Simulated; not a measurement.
# SrAs2Cu4, PBEsol: a self-consistent calculation at fixed positions

Program: an electronic-structure code (development build), plane waves with its own PAW datasets. The cell matches entry 1521016 of the Crystallography Open Database, at 1.014 times its volume per atom.

## Input

Lengths are in Å, energies in eV and positions fractional. Keys for the starting density, mixing and convergence are left out.

```yaml
crystal:
  lattice:
    - [2.111423, 3.657086, 0.0]
    - [-2.111423, 3.657086, 0.0]
    - [0.0, -2.438058, 7.854241]
  atoms:
    - { symbol: Sr, position: [0.0, 0.0, 0.0] }
    - { symbol: As, position: [0.2474, 0.2474, 0.7422] }
    - { symbol: As, position: [0.7526, 0.7526, 0.2578] }
    - { symbol: Cu, position: [0.1434, 0.1434, 0.4302] }
    - { symbol: Cu, position: [0.8566, 0.8566, 0.5698] }
    - { symbol: Cu, position: [0.4385, 0.4385, 0.3155] }
    - { symbol: Cu, position: [0.5615, 0.5615, 0.6845] }
kpoints:
  mp_grid: { grid: [5, 5, 3], shift: [0.0, 0.0, 0.0] }
magnetization:
  spin_polarized: false
scf:
  occupations: { method: cold, width: 0.0119 }
  lower_state_search: "off"
hamiltonian:
  pseudopotentials: { kind: paw }
  xc: pbesol
basis:
  ecutwfc: 420
```

## Result

- Free energy: -39475.6722 eV per cell, -5639.3817 eV per atom (its zero depends on the PAW datasets)
- Energy extrapolated to zero smearing: -39475.6722 eV per cell
- Valence electrons: 116
- k-points at the start of the run: 24
- Spin: not polarised

Electrons near each atom are the smooth valence density's integral over a sphere (radii in Å: Sr 1.40, As 1.40, Cu 1.40). The spheres may overlap, only waves up to 11 Å⁻¹ are summed, and the values aren't ionic charges.

| Atom | Electrons |
|---|---|
| Sr 1 | 8.08 |
| As 2 | 14.22 |
| As 3 | 14.22 |
| Cu 4 | 18.64 |
| Cu 5 | 18.64 |
| Cu 6 | 18.69 |
| Cu 7 | 18.69 |

Long-wave Fourier components of the smooth valence density, as its integral over the cell times exp(-iG·r), in electrons:

| h k l | d, Å | Re | Im |
|---|---|---|---|
| 0 0 1 | 7.854 | -40.1 | 0.00 |
| 0 0 2 | 3.927 | -18.5 | 0.00 |
| 0 1 0 | 3.614 | -3.61 | 0.00 |
| 1 1 -1 | 3.614 | -3.62 | 0.00 |
| 1 0 0 | 3.614 | -3.61 | 0.00 |
| 0 1 -1 | 3.493 | -1.52 | 0.00 |
| 1 1 0 | 3.493 | -1.53 | 0.00 |
| 1 0 -1 | 3.493 | -1.52 | 0.00 |
| 0 1 1 | 3.107 | -0.38 | 0.00 |
| 1 0 1 | 3.107 | -0.38 | 0.00 |
| 1 1 -2 | 3.107 | -0.40 | 0.00 |
| 0 1 -2 | 2.889 | 10.2 | 0.00 |
| 1 1 1 | 2.889 | 10.2 | 0.00 |
| 1 0 -2 | 2.889 | 10.2 | 0.00 |

This state isn't known to be the ground state.
